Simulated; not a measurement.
# Sn4Zn4Rb2, a composed functional: a self-consistent calculation at fixed positions

Program: an electronic-structure code (development build), plane waves with its own PAW datasets. The cell is a known structure type with other elements put in, then strained and with its atoms displaced. It was generated, and needn't be a real material.

## Input

Lengths are in Å, energies in eV and positions fractional. Keys for the starting density, mixing and convergence are left out.

```yaml
crystal:
  lattice:
    - [4.66129, 0.091926, -0.036792]
    - [0.091926, 4.665302, -0.118128]
    - [-0.088882, -0.285371, 11.339211]
  atoms:
    - { symbol: Sn, position: [0.996868, 0.499711, 0.867997] }
    - { symbol: Sn, position: [0.522475, 0.986396, 0.149784] }
    - { symbol: Zn, position: [0.980231, 0.52049, 0.623129] }
    - { symbol: Zn, position: [0.483391, 0.98365, 0.383524] }
    - { symbol: Rb, position: [0.029077, 0.530865, 0.271614] }
    - { symbol: Rb, position: [0.516434, 0.993945, 0.747406] }
    - { symbol: Sn, position: [0.013482, 0.032928, 0.508534] }
    - { symbol: Sn, position: [0.515664, 0.533155, 0.506408] }
    - { symbol: Zn, position: [0.03216, 0.002274, 0.001622] }
    - { symbol: Zn, position: [0.525432, 0.525794, 0.999086] }
kpoints:
  mp_grid: { grid: [3, 3, 1], shift: [0, 0, 0] }
magnetization:
  spin_polarized: false
scf:
  occupations: { method: fermi_dirac, width: 0.0372 }
hamiltonian:
  pseudopotentials: { kind: paw }
  xc: { preset: r2scan0, exx: 0.316 }
basis:
  ecutwfc: 500
```

## Result

The hybrid ran on the mesh above. Its free energy and density were then corrected to a 4×4×2 mesh, by adding the change that an r2SCAN run showed between the two meshes.

- Free energy: -44004.4401 eV per cell, -4400.4440 eV per atom (its zero depends on the PAW datasets)
- Valence electrons: 122
- k-points at the start of the run: 5
- Spin: not polarised

Electrons near each atom are the smooth valence density's integral over a sphere (radii in Å: Sn 1.40, Zn 1.40, Rb 1.40). The spheres may overlap, only waves up to 11 Å⁻¹ are summed, and the values aren't ionic charges.

| Atom | Electrons |
|---|---|
| Sn 1 | 12.32 |
| Sn 2 | 12.29 |
| Zn 3 | 11.41 |
| Zn 4 | 11.40 |
| Rb 5 | 7.53 |
| Rb 6 | 7.55 |
| Sn 7 | 12.35 |
| Sn 8 | 12.36 |
| Zn 9 | 11.04 |
| Zn 10 | 11.08 |

Long-wave Fourier components of the smooth valence density, as its integral over the cell times exp(-iG·r), in electrons:

| h k l | d, Å | Re | Im |
|---|---|---|---|
| 0 0 1 | 11.328 | -4.77 | 0.69 |
| 0 0 2 | 5.664 | 27.7 | -0.17 |
| 1 0 0 | 4.658 | -0.02 | 1.18 |
| 0 1 0 | 4.658 | 0.21 | 6.21 |
| 0 1 -1 | 4.386 | -1.90 | 18.3 |
| 1 0 -1 | 4.330 | 2.72 | -17.5 |
| 1 0 1 | 4.287 | -1.70 | 18.4 |
| 0 1 1 | 4.234 | 1.01 | -17.9 |
| 0 0 3 | 3.776 | -2.80 | 4.25 |
| 0 1 -2 | 3.689 | -2.18 | 2.25 |
| 1 0 -2 | 3.623 | -1.98 | -1.25 |
| 1 0 2 | 3.573 | 4.77 | 0.39 |
| 0 1 2 | 3.513 | -0.74 | -1.62 |
| 1 1 0 | 3.360 | -10.4 | -9.58 |

This state isn't known to be the ground state.
